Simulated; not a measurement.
# V2F6, r2SCAN: a self-consistent calculation at fixed positions

Program: an electronic-structure code (development build), plane waves with its own PAW datasets. The cell matches entry 1000468 of the Crystallography Open Database, at 0.972 times its volume per atom.

## Input

Lengths are in Å, energies in eV and positions fractional. Keys for the starting density, mixing and convergence are left out.

```yaml
crystal:
  lattice:
    - [2.55941806, 1.47767764, 4.43671753]
    - [-2.55941806, 1.47767764, 4.43671753]
    - [0.0, -2.95536518, 4.43671753]
  atoms:
    - { symbol: V, position: [0.0, 0.0, 0.0], spin: 2.0 }
    - { symbol: V, position: [0.5, 0.5, 0.5], spin: 2.0 }
    - { symbol: F, position: [0.6501, 0.8499, 0.25] }
    - { symbol: F, position: [0.25, 0.6501, 0.8499] }
    - { symbol: F, position: [0.8499, 0.25, 0.6501] }
    - { symbol: F, position: [0.3499, 0.1501, 0.75] }
    - { symbol: F, position: [0.75, 0.3499, 0.1501] }
    - { symbol: F, position: [0.1501, 0.75, 0.3499] }
kpoints:
  mp_grid: { grid: [4, 4, 4], shift: [0.0, 0.0, 0.0] }
magnetization:
  spin_polarized: true
scf:
  occupations: { method: fermi_dirac, width: 0.0347 }
hamiltonian:
  pseudopotentials: { kind: paw }
  xc: r2scan
basis:
  ecutwfc: 500
```

## Result

- Free energy: -10701.4749 eV per cell, -1337.6844 eV per atom (its zero depends on the PAW datasets)
- Energy extrapolated to zero smearing: -10701.4749 eV per cell
- Valence electrons: 68
- k-points at the start of the run: 36 (the crystal's symmetry wasn't imposed)
- Spin: collinear
- Total spin moment of the cell: about 4.0 μB

Electrons near each atom are the smooth valence density's integral over a sphere (radii in Å: V 1.40, F 0.96). The spheres may overlap, only waves up to 11 Å⁻¹ are summed, and the values aren't ionic charges. The spin moments are the program's own, from other spheres that don't overlap.

| Atom | Electrons | Spin moment, μB |
|---|---|---|
| V 1 | 13.04 | 1.53 |
| V 2 | 13.04 | 1.53 |
| F 3 | 6.79 | 0.01 |
| F 4 | 6.80 | 0.02 |
| F 5 | 6.79 | 0.01 |
| F 6 | 6.79 | 0.01 |
| F 7 | 6.80 | 0.02 |
| F 8 | 6.79 | 0.01 |

Long-wave Fourier components of the smooth valence density, as its integral over the cell times exp(-iG·r), in electrons:

| h k l | d, Å | Re | Im |
|---|---|---|---|
| 0 0 1 | 4.206 | 0.03 | 0.00 |
| 0 1 0 | 4.206 | -0.03 | 0.00 |
| 0 1 1 | 3.689 | 25.8 | 0.00 |
| 1 0 1 | 3.689 | 25.8 | 0.00 |
| 1 1 0 | 3.689 | 25.8 | 0.00 |
| 1 1 2 | 2.661 | 8.72 | 0.00 |
| 1 2 1 | 2.661 | 8.72 | 0.00 |
| 2 1 1 | 2.661 | 8.69 | 0.00 |
| 0 1 -1 | 2.559 | 1.51 | 0.00 |
| 1 0 -1 | 2.559 | 1.51 | 0.00 |
| 1 -1 0 | 2.559 | 1.51 | 0.00 |
| 2 1 2 | 2.282 | -0.04 | 0.00 |
| 2 2 1 | 2.282 | 0.04 | 0.00 |
| 2 2 2 | 2.218 | -13.7 | 0.00 |

This state isn't known to be the ground state.
